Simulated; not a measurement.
# S4Cu4Sb2, a composed functional: a self-consistent calculation at fixed positions

Program: an electronic-structure code (development build), plane waves with its own PAW datasets. The cell is a known structure type with other elements put in, at an estimated volume. It was generated, and needn't be a real material.

## Input

Lengths are in Å, energies in eV and positions fractional. Keys for the starting density, mixing and convergence are left out.

```yaml
crystal:
  lattice:
    - [6.31453817, 0.0, 0.0]
    - [0.0, 3.08714126, 0.0]
    - [-2.41649564, 0.0, 8.74739011]
  atoms:
    - { symbol: S, position: [0.2783, 0.25, 0.9891] }
    - { symbol: S, position: [0.7217, 0.75, 0.0109] }
    - { symbol: Cu, position: [0.6645, 0.25, 0.4802] }
    - { symbol: Cu, position: [0.3355, 0.75, 0.5198] }
    - { symbol: Sb, position: [0.9971, 0.25, 0.3378] }
    - { symbol: Sb, position: [0.0029, 0.75, 0.6622] }
    - { symbol: S, position: [0.526, 0.25, 0.6933] }
    - { symbol: S, position: [0.474, 0.75, 0.3067] }
    - { symbol: Cu, position: [0.8943, 0.25, 0.8857] }
    - { symbol: Cu, position: [0.1057, 0.75, 0.1143] }
kpoints:
  mp_grid: { grid: [3, 6, 2], shift: [0.5, 0.0, 0.0] }
magnetization:
  spin_polarized: false
scf:
  occupations: { method: fermi_dirac, width: 0.0546 }
  lower_state_search: "off"
hamiltonian:
  pseudopotentials: { kind: paw }
  xc: { exchange: { pbe: 0.41, rpbe: 0.59 }, correlation: pbesol }
basis:
  ecutwfc: 420
```

## Result

- Free energy: -43157.6453 eV per cell, -4315.7645 eV per atom (its zero depends on the PAW datasets)
- Energy extrapolated to zero smearing: -43157.6102 eV per cell
- Valence electrons: 130
- k-points at the start of the run: 16
- Spin: not polarised

Electrons near each atom are the smooth valence density's integral over a sphere (radii in Å: S 1.32, Cu 1.40, Sb 1.40). The spheres may overlap, only waves up to 11 Å⁻¹ are summed, and the values aren't ionic charges.

| Atom | Electrons |
|---|---|
| S 1 | 5.23 |
| S 2 | 5.23 |
| Cu 3 | 18.88 |
| Cu 4 | 18.88 |
| Sb 5 | 13.01 |
| Sb 6 | 13.01 |
| S 7 | 5.35 |
| S 8 | 5.35 |
| Cu 9 | 18.81 |
| Cu 10 | 18.81 |

Long-wave Fourier components of the smooth valence density, as its integral over the cell times exp(-iG·r), in electrons:

| h k l | d, Å | Re | Im |
|---|---|---|---|
| 0 0 1 | 8.747 | -16.2 | 0.00 |
| 1 0 0 | 6.087 | 23.8 | 0.00 |
| 1 0 -1 | 5.768 | 37.7 | 0.00 |
| 1 0 1 | 4.469 | 15.7 | 0.00 |
| 0 0 2 | 4.374 | 28.2 | 0.00 |
| 1 0 -2 | 4.108 | 7.15 | 0.00 |
| 1 0 2 | 3.174 | -39.9 | 0.00 |
| 2 0 -1 | 3.146 | 22.8 | 0.00 |
| 2 0 0 | 3.043 | 11.1 | 0.00 |
| 1 0 -3 | 2.954 | 17.7 | 0.00 |
| 0 0 3 | 2.916 | -16.2 | 0.00 |
| 0 1 1 | 2.911 | 5.67 | 0.00 |
| 0 1 -1 | 2.911 | -5.67 | 0.00 |
| 2 0 -2 | 2.884 | -4.88 | 0.00 |

This state isn't known to be the ground state.
